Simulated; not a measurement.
# P4Y4, r2SCAN: a self-consistent calculation at fixed positions

Program: an electronic-structure code (development build), plane waves with its own PAW datasets. The cell is a slab in vacuum. It was generated, and needn't be a real material.

## Input

Lengths are in Å, energies in eV and positions fractional. Keys for the starting density, mixing and convergence are left out.

```yaml
crystal:
  lattice:
    - [4.04967, 0.0, 0.0]
    - [-0.016479, 4.066635, 0.0]
    - [0.0, 0.0, 25.8786415]
  atoms:
    - { symbol: P, position: [0.713189, 0.157569, 0.32845619] }
    - { symbol: P, position: [0.269376, 0.711181, 0.44662294] }
    - { symbol: P, position: [0.754966, 0.242378, 0.55468205] }
    - { symbol: P, position: [0.286039, 0.665234, 0.67154381] }
    - { symbol: "Y", position: [0.276705, 0.760316, 0.34108797] }
    - { symbol: "Y", position: [0.612924, 0.274294, 0.43760709] }
    - { symbol: "Y", position: [0.246113, 0.707449, 0.56138694] }
    - { symbol: "Y", position: [0.793259, 0.273216, 0.66361607] }
kpoints:
  mp_grid: { grid: [5, 5, 1], shift: [0.5, 0.0, 0.0] }
magnetization:
  spin_polarized: false
scf:
  occupations: { method: fermi_dirac }
  lower_state_search: "off"
hamiltonian:
  pseudopotentials: { kind: paw }
  xc: r2scan
efield:
  axis: 3
  dipole_correction: true
  amplitude: 0.15
basis:
  ecutwfc: 500
```

## Result

- Free energy: -18485.9713 eV per cell, -2310.7464 eV per atom (its zero depends on the PAW datasets)
- Energy extrapolated to zero smearing: -18485.9704 eV per cell
- Valence electrons: 64
- k-points at the start of the run: 13
- Spin: not polarised

Electrons near each atom are the smooth valence density's integral over a sphere (radii in Å: P 1.39, Y 1.40). The spheres may overlap, only waves up to 11 Å⁻¹ are summed, and the values aren't ionic charges.

| Atom | Electrons |
|---|---|
| P 1 | 4.64 |
| P 2 | 4.88 |
| P 3 | 4.61 |
| P 4 | 4.63 |
| Y 5 | 8.94 |
| Y 6 | 9.06 |
| Y 7 | 8.79 |
| Y 8 | 8.87 |

Long-wave Fourier components of the smooth valence density, as the integral over the cell of the density times exp(-iG·r), in electrons:

| h k l | d, Å | Re | Im |
|---|---|---|---|
| 0 0 1 | 25.879 | -45.6 | 0.12 |
| 0 0 2 | 12.939 | 7.87 | 0.30 |
| 0 0 3 | 8.626 | 16.0 | -0.86 |
| 0 0 4 | 6.470 | -12.4 | 0.65 |
| 0 0 5 | 5.176 | -3.25 | 0.43 |
| 0 0 6 | 4.313 | 7.66 | -1.34 |
| 0 1 0 | 4.067 | -3.97 | -0.12 |
| 1 0 0 | 4.050 | -6.21 | -2.56 |
| 0 1 1 | 4.017 | 7.25 | -4.21 |
| 0 1 -1 | 4.017 | -0.32 | 4.19 |
| 1 0 1 | 4.001 | 1.68 | 7.25 |
| 1 0 -1 | 4.001 | 8.99 | -2.35 |
| 0 1 2 | 3.880 | -4.51 | 4.10 |
| 0 1 -2 | 3.880 | 0.00 | -3.76 |

This state isn't known to be the ground state.
